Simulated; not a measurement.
# Ru2I4Co, PBE with spin-orbit coupling: a self-consistent calculation at fixed positions

Program: an electronic-structure code (development build), plane waves with its own PAW datasets. The cell is a crystal's, with a point defect. It was generated, and needn't be a real material.

## Input

Lengths are in Å, energies in eV and positions fractional. Keys for the starting density, mixing and convergence are left out.

```yaml
crystal:
  lattice:
    - [6.027277, 3.442959, 0.057514]
    - [-2.089565, 3.582342, 0.010293]
    - [0.039449, 0.042633, 7.071415]
  atoms:
    - { symbol: Ru, position: [0.003877, 0.989997, 0.993332], spin: 2, spin_axis: [0.00558, 0.00603, 0.99997] }
    - { symbol: Ru, position: [0.489563, 0.511389, 0.001939], spin: 2, spin_axis: [0.00558, 0.00603, 0.99997] }
    - { symbol: I, position: [0.159125, 0.492785, 0.251321] }
    - { symbol: I, position: [0.657447, 0.020066, 0.257542] }
    - { symbol: I, position: [0.324335, 0.012583, 0.745923] }
    - { symbol: I, position: [0.846515, 0.50158, 0.748438] }
    - { symbol: Co, position: [0.552604, 0.422945, 0.521444], spin: 3, spin_axis: [0.00558, 0.00603, 0.99997] }
kpoints:
  mp_grid: { grid: [3, 4, 3], shift: [0.0, 0.0, 0.0] }
magnetization:
  noncollinear: true
  spin_orbit: true
scf:
  occupations: { method: fermi_dirac }
hamiltonian:
  pseudopotentials: { kind: paw_fr }
  xc: pbe
total_charge: -1
basis:
  ecutwfc: 420
```

## Result

- Free energy: -46936.2125 eV per cell, -6705.1732 eV per atom (its zero depends on the PAW datasets)
- Energy extrapolated to zero smearing: -46936.0575 eV per cell
- Valence electrons: 118
- k-points at the start of the run: 36
- Spin: spinor wavefunctions
- Total spin moment of the cell: about (0.4, 0.2, -1.9) μB

Electrons near each atom are the smooth valence density's integral over a sphere (radii in Å: Ru 1.40, I 1.40, Co 1.39). The spheres may overlap, only waves up to 11 Å⁻¹ are summed, and the values aren't ionic charges. The spin moments are the program's own, under a smooth weight round each atom that overlaps its neighbours', so an atom can show some of a neighbour's spin and they needn't add up to the total.

| Atom | Electrons | Spin moment (x, y, z), μB |
|---|---|---|
| Ru 1 | 14.84 | 0.25, 0.15, -1.21 |
| Ru 2 | 14.77 | 0.29, 0.14, -1.38 |
| I 3 | 15.11 | 0.01, 0.01, -0.05 |
| I 4 | 15.14 | 0.01, 0.00, -0.03 |
| I 5 | 15.12 | 0.01, 0.01, -0.04 |
| I 6 | 15.13 | 0.01, 0.00, -0.03 |
| Co 7 | 16.22 | -0.29, -0.17, 1.53 |

Long-wave Fourier components of the smooth valence density, as its integral over the cell times exp(-iG·r), in electrons:

| h k l | d, Å | Re | Im |
|---|---|---|---|
| 0 0 1 | 7.071 | 11.8 | 2.57 |
| 1 0 0 | 6.940 | -13.3 | 2.69 |
| 1 0 1 | 4.994 | 14.7 | -5.74 |
| 1 0 -1 | 4.913 | 14.2 | -6.79 |
| 0 1 0 | 4.147 | -12.8 | -8.10 |
| 0 1 1 | 3.585 | 11.0 | 6.95 |
| 1 -1 0 | 3.574 | 7.17 | -10.9 |
| 0 1 -1 | 3.569 | 11.6 | 8.81 |
| 1 1 0 | 3.546 | 11.2 | 2.96 |
| 0 0 2 | 3.535 | -10.7 | -2.48 |
| 2 0 0 | 3.470 | 12.4 | -8.38 |
| 1 -1 1 | 3.195 | 49.2 | 13.5 |
| 1 1 1 | 3.186 | 43.7 | -0.66 |
| 1 -1 -1 | 3.185 | -25.1 | 6.01 |

This state isn't known to be the ground state.
